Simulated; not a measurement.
# Ti2B2O6, r2SCAN +U: a self-consistent calculation at fixed positions

Program: an electronic-structure code (development build), plane waves with its own PAW datasets. The cell is a known structure type with other elements put in, at an estimated volume. It was generated, and needn't be a real material.

## Input

Lengths are in Å, energies in eV and positions fractional. Keys for the starting density, mixing and convergence are left out.

```yaml
crystal:
  lattice:
    - [4.6493448, 0.0, 0.0]
    - [-2.32467291, 4.0264522, 0.0]
    - [-2.32467291, 1.34215073, 4.57999698]
  atoms:
    - { symbol: Ti, position: [0.0, 0.0, 0.0] }
    - { symbol: Ti, position: [0.5, 0.5, 0.5] }
    - { symbol: B, position: [0.25, 0.75, 0.75] }
    - { symbol: B, position: [0.75, 0.25, 0.25] }
    - { symbol: O, position: [0.528, 0.75, 0.75] }
    - { symbol: O, position: [0.25, 0.028, 0.75] }
    - { symbol: O, position: [0.972, 0.472, 0.75] }
    - { symbol: O, position: [0.472, 0.25, 0.25] }
    - { symbol: O, position: [0.75, 0.972, 0.25] }
    - { symbol: O, position: [0.028, 0.528, 0.25] }
kpoints:
  mp_grid: { grid: [5, 5, 4], shift: [0.5, 0.5, 0.0] }
magnetization:
  spin_polarized: false
scf:
  occupations: { method: fermi_dirac, width: 0.0109 }
  lower_state_search: "off"
hamiltonian:
  pseudopotentials: { kind: paw }
  xc: r2scan
  hubbard:
    projectors: all-electron-ortho-atomic
    sites: [{ species: Ti, l: d, u: 7.65, j: 0.69 }]
basis:
  ecutwfc: 500
```

## Result

- Free energy: -8732.7842 eV per cell, -873.2784 eV per atom (its zero depends on the PAW datasets)
- Energy extrapolated to zero smearing: -8732.7832 eV per cell
- Valence electrons: 66
- k-points at the start of the run: 33
- Spin: not polarised

Electrons near each atom are the smooth valence density's integral over a sphere (radii in Å: Ti 1.40, B 1.15, O 0.95). The spheres may overlap, only waves up to 11 Å⁻¹ are summed, and the values aren't ionic charges.

| Atom | Electrons |
|---|---|
| Ti 1 | 11.28 |
| Ti 2 | 11.28 |
| B 3 | 6.55 |
| B 4 | 6.55 |
| O 5 | 6.09 |
| O 6 | 6.09 |
| O 7 | 6.09 |
| O 8 | 6.09 |
| O 9 | 6.09 |
| O 10 | 6.09 |

Eigenvalues of the Hubbard occupation matrices (for one spin):

- Ti 1 3d: 0.06 0.14 0.15 0.34 0.34
- Ti 2 3d: 0.06 0.14 0.15 0.34 0.34

Long-wave Fourier components of the smooth valence density, as its integral over the cell times exp(-iG·r), in electrons:

| h k l | d, Å | Re | Im |
|---|---|---|---|
| 0 1 1 | 3.474 | 6.48 | 0.00 |
| 1 0 -1 | 3.474 | 6.48 | 0.00 |
| 1 -1 0 | 3.474 | 6.48 | 0.00 |
| 0 1 -1 | 2.613 | 20.1 | 0.00 |
| 1 -1 -2 | 2.613 | 20.1 | 0.00 |
| 1 0 1 | 2.613 | 20.1 | 0.00 |
| 1 1 0 | 2.325 | 3.12 | 0.00 |
| 1 -2 -1 | 2.325 | 3.12 | 0.00 |
| 2 -1 -1 | 2.325 | 3.12 | 0.00 |
| 0 0 2 | 2.290 | -12.3 | 0.00 |
| 1 1 -1 | 2.073 | -15.1 | 0.00 |
| 1 1 1 | 2.073 | 15.1 | 0.00 |
| 1 -2 0 | 2.073 | 15.1 | 0.00 |
| 1 -2 -2 | 2.073 | -15.1 | 0.00 |

A later search on this cell and these settings reached a state 91 meV per atom lower, so the state above isn't the ground state.
